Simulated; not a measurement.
# CuC2N2S2, PBE: a self-consistent calculation at fixed positions

Program: an electronic-structure code (development build), plane waves with its own PAW datasets. The cell matches entry 1559345 of the Crystallography Open Database, at 1.041 times its volume per atom.

## Input

Lengths are in Å, energies in eV and positions fractional. Keys for the starting density, mixing and convergence are left out.

```yaml
crystal:
  lattice:
    - [3.968802, 0.0, 0.0]
    - [1.682927, 5.257236, 0.0]
    - [0.528284, 1.120002, 6.0236]
  atoms:
    - { symbol: Cu, position: [0.0, 0.0, 0.0] }
    - { symbol: C, position: [0.22451, 0.51547, 0.78756] }
    - { symbol: C, position: [0.77549, 0.48453, 0.21244] }
    - { symbol: "N", position: [0.84415, 0.28463, 0.15861] }
    - { symbol: "N", position: [0.15585, 0.71537, 0.84139] }
    - { symbol: S, position: [0.32667, 0.22294, 0.71543] }
    - { symbol: S, position: [0.67333, 0.77706, 0.28457] }
kpoints:
  mp_grid: { grid: [5, 4, 3], shift: [0.5, 0.0, 0.0] }
magnetization:
  spin_polarized: false
scf:
  occupations: { method: fermi_dirac, width: 0.0147 }
  lower_state_search: "off"
hamiltonian:
  pseudopotentials: { kind: paw }
  xc: pbe
basis:
  ecutwfc: 420
```

## Result

- Free energy: -9696.9510 eV per cell, -1385.2787 eV per atom (its zero depends on the PAW datasets)
- Energy extrapolated to zero smearing: -9696.9486 eV per cell
- Valence electrons: 49
- k-points at the start of the run: 31
- Spin: not polarised

Electrons near each atom are the smooth valence density's integral over a sphere (radii in Å: Cu 1.40, C 1.06, N 1.02, S 1.32). The spheres may overlap, only waves up to 11 Å⁻¹ are summed, and the values aren't ionic charges.

| Atom | Electrons |
|---|---|
| Cu 1 | 18.72 |
| C 2 | 4.82 |
| C 3 | 4.82 |
| N 4 | 5.38 |
| N 5 | 5.38 |
| S 6 | 5.54 |
| S 7 | 5.54 |

Long-wave Fourier components of the smooth valence density, as the integral over the cell of the density times exp(-iG·r), in electrons:

| h k l | d, Å | Re | Im |
|---|---|---|---|
| 0 0 1 | 6.024 | 21.9 | 0.00 |
| 0 1 0 | 5.169 | 10.3 | 0.00 |
| 0 1 1 | 4.333 | 14.2 | 0.00 |
| 1 0 0 | 3.779 | 17.8 | 0.00 |
| 0 1 -1 | 3.610 | 13.5 | 0.00 |
| 1 1 0 | 3.597 | 14.1 | 0.00 |
| 1 1 1 | 3.320 | 7.99 | 0.00 |
| 1 0 1 | 3.240 | 32.2 | 0.00 |
| 1 0 -1 | 3.163 | 3.40 | 0.00 |
| 0 0 2 | 3.012 | 3.14 | 0.00 |
| 1 1 -1 | 2.899 | 27.2 | 0.00 |
| 0 1 2 | 2.838 | 9.85 | 0.00 |
| 1 -1 0 | 2.695 | 10.4 | 0.00 |
| 0 2 0 | 2.584 | 7.89 | 0.00 |

This state isn't known to be the ground state.
